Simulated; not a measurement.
# Rb4O4H4F4, PBEsol: a self-consistent calculation at fixed positions

Program: an electronic-structure code (development build), plane waves with its own PAW datasets. The cell is a known structure type with other elements put in, at an estimated volume, with no exact symmetry. It was generated, and needn't be a real material.

## Input

Lengths are in Å, energies in eV and positions fractional. Keys for the starting density, mixing and convergence are left out.

```yaml
crystal:
  lattice:
    - [11.89700514, -0.07065935, 0.61330417]
    - [-0.02150257, 3.83223647, 0.11725649]
    - [0.28281654, 0.1776842, 5.85206618]
  atoms:
    - { symbol: Rb, position: [0.139572, 0.742348, 0.530744] }
    - { symbol: Rb, position: [0.359023, 0.247351, 0.028284] }
    - { symbol: Rb, position: [0.63697, 0.742344, 0.977729] }
    - { symbol: Rb, position: [0.859558, 0.249647, 0.469877] }
    - { symbol: O, position: [0.446616, 0.756513, 0.782492] }
    - { symbol: O, position: [0.050886, 0.252674, 0.290434] }
    - { symbol: O, position: [0.951061, 0.745857, 0.711462] }
    - { symbol: O, position: [0.552403, 0.250738, 0.20479] }
    - { symbol: H, position: [0.940821, 0.749959, 0.895914] }
    - { symbol: H, position: [0.562815, 0.249358, 0.409239] }
    - { symbol: H, position: [0.442088, 0.740949, 0.592705] }
    - { symbol: H, position: [0.061745, 0.25034, 0.100503] }
    - { symbol: F, position: [0.204298, 0.25286, 0.774341] }
    - { symbol: F, position: [0.295381, 0.751302, 0.283144] }
    - { symbol: F, position: [0.701978, 0.242941, 0.733643] }
    - { symbol: F, position: [0.797851, 0.744431, 0.221134] }
kpoints:
  mp_grid: { grid: [2, 5, 3], shift: [0.0, 0.5, 0.0] }
magnetization:
  spin_polarized: false
scf:
  occupations: { method: fermi_dirac, width: 0.0236 }
  lower_state_search: "off"
hamiltonian:
  pseudopotentials: { kind: paw }
  xc: pbesol
basis:
  ecutwfc: 420
```

## Result

- Free energy: -18368.7251 eV per cell, -1148.0453 eV per atom (its zero depends on the PAW datasets)
- Energy extrapolated to zero smearing: -18368.6876 eV per cell
- Valence electrons: 92
- k-points at the start of the run: 16
- Spin: not polarised

Electrons near each atom are the smooth valence density's integral over a sphere (radii in Å: Rb 1.40, O 0.95, H 0.66, F 0.96). The spheres may overlap, only waves up to 11 Å⁻¹ are summed, and the values aren't ionic charges.

| Atom | Electrons |
|---|---|
| Rb 1 | 7.59 |
| Rb 2 | 7.56 |
| Rb 3 | 7.58 |
| Rb 4 | 7.57 |
| O 5 | 5.51 |
| O 6 | 5.52 |
| O 7 | 5.54 |
| O 8 | 5.46 |
| H 9 | 0.80 |
| H 10 | 0.60 |
| H 11 | 0.72 |
| H 12 | 0.75 |
| F 13 | 6.60 |
| F 14 | 6.61 |
| F 15 | 6.61 |
| F 16 | 6.60 |

Long-wave Fourier components of the smooth valence density, as its integral over the cell times exp(-iG·r), in electrons:

| h k l | d, Å | Re | Im |
|---|---|---|---|
| 1 0 0 | 11.852 | 0.00 | -0.26 |
| 2 0 0 | 5.926 | -7.28 | -0.19 |
| 0 0 1 | 5.821 | 0.15 | 0.07 |
| 1 0 1 | 5.446 | -18.4 | 0.76 |
| 1 0 -1 | 5.030 | -18.9 | 0.98 |
| 2 0 1 | 4.378 | 4.50 | -0.29 |
| 2 0 -1 | 3.959 | -4.59 | -0.64 |
| 3 0 0 | 3.951 | 0.37 | 0.55 |
| 0 1 0 | 3.827 | -0.48 | -0.03 |
| 1 -1 0 | 3.659 | -0.72 | -0.12 |
| 1 1 0 | 3.624 | -0.40 | 0.09 |
| 3 0 1 | 3.433 | 12.2 | 0.58 |
| 0 1 1 | 3.292 | 0.15 | -0.35 |
| 2 -1 0 | 3.239 | 7.10 | 0.08 |

This state isn't known to be the ground state.
